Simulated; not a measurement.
# CoI2, PBE: a self-consistent calculation at fixed positions

Program: an electronic-structure code (development build), plane waves with its own PAW datasets. The cell is strained, with displaced atoms. It was generated, and needn't be a real material.

## Input

Lengths are in Å, energies in eV and positions fractional. Keys for the starting density, mixing and convergence are left out.

```yaml
crystal:
  lattice:
    - [1.998619, 3.46419, 0.002397]
    - [-2.023584, 3.478603, 0.010162]
    - [-0.013039, 0.012176, 6.727997]
  atoms:
    - { symbol: Co, position: [0.960847, 0.972639, 0.997366] }
    - { symbol: I, position: [0.328911, 0.492183, 0.237855] }
    - { symbol: I, position: [0.686605, 0.667168, 0.718487] }
kpoints:
  mp_grid: { grid: [5, 5, 3], shift: [0.5, 0.0, 0.5] }
magnetization:
  spin_polarized: false
scf:
  occupations: { method: fermi_dirac }
  lower_state_search: "off"
hamiltonian:
  pseudopotentials: { kind: paw }
  xc: pbe
basis:
  ecutwfc: 420
```

## Result

- Free energy: -20150.7816 eV per cell, -6716.9272 eV per atom (its zero depends on the PAW datasets)
- Energy extrapolated to zero smearing: -20150.6708 eV per cell
- Valence electrons: 51
- k-points at the start of the run: 38
- Spin: not polarised

Electrons near each atom are the smooth valence density's integral over a sphere (radii in Å: Co 1.39, I 1.40). The spheres may overlap, only waves up to 11 Å⁻¹ are summed, and the values aren't ionic charges.

| Atom | Electrons |
|---|---|
| Co 1 | 16.20 |
| I 2 | 15.09 |
| I 3 | 15.03 |

Long-wave Fourier components of the smooth valence density, as the integral over the cell of the density times exp(-iG·r), in electrons:

| h k l | d, Å | Re | Im |
|---|---|---|---|
| 0 0 1 | 6.728 | 14.0 | 0.03 |
| 0 1 0 | 3.491 | -3.76 | 11.6 |
| 1 1 0 | 3.471 | 10.2 | 6.64 |
| 1 0 0 | 3.470 | 3.25 | 3.71 |
| 0 0 2 | 3.364 | -7.93 | -5.57 |
| 0 1 1 | 3.105 | 3.41 | 5.92 |
| 0 1 -1 | 3.092 | 22.1 | -5.01 |
| 1 1 1 | 3.089 | 30.4 | -2.86 |
| 1 0 -1 | 3.086 | 31.1 | -0.62 |
| 1 0 1 | 3.082 | -5.69 | 1.71 |
| 1 1 -1 | 3.080 | -4.03 | 17.9 |
| 0 1 2 | 2.429 | 25.4 | -1.07 |
| 1 1 2 | 2.420 | 9.70 | 4.90 |
| 1 0 -2 | 2.417 | 15.8 | 0.73 |

This state isn't known to be the ground state. Spin polarisation was switched off, and a magnetic state may lie much lower.
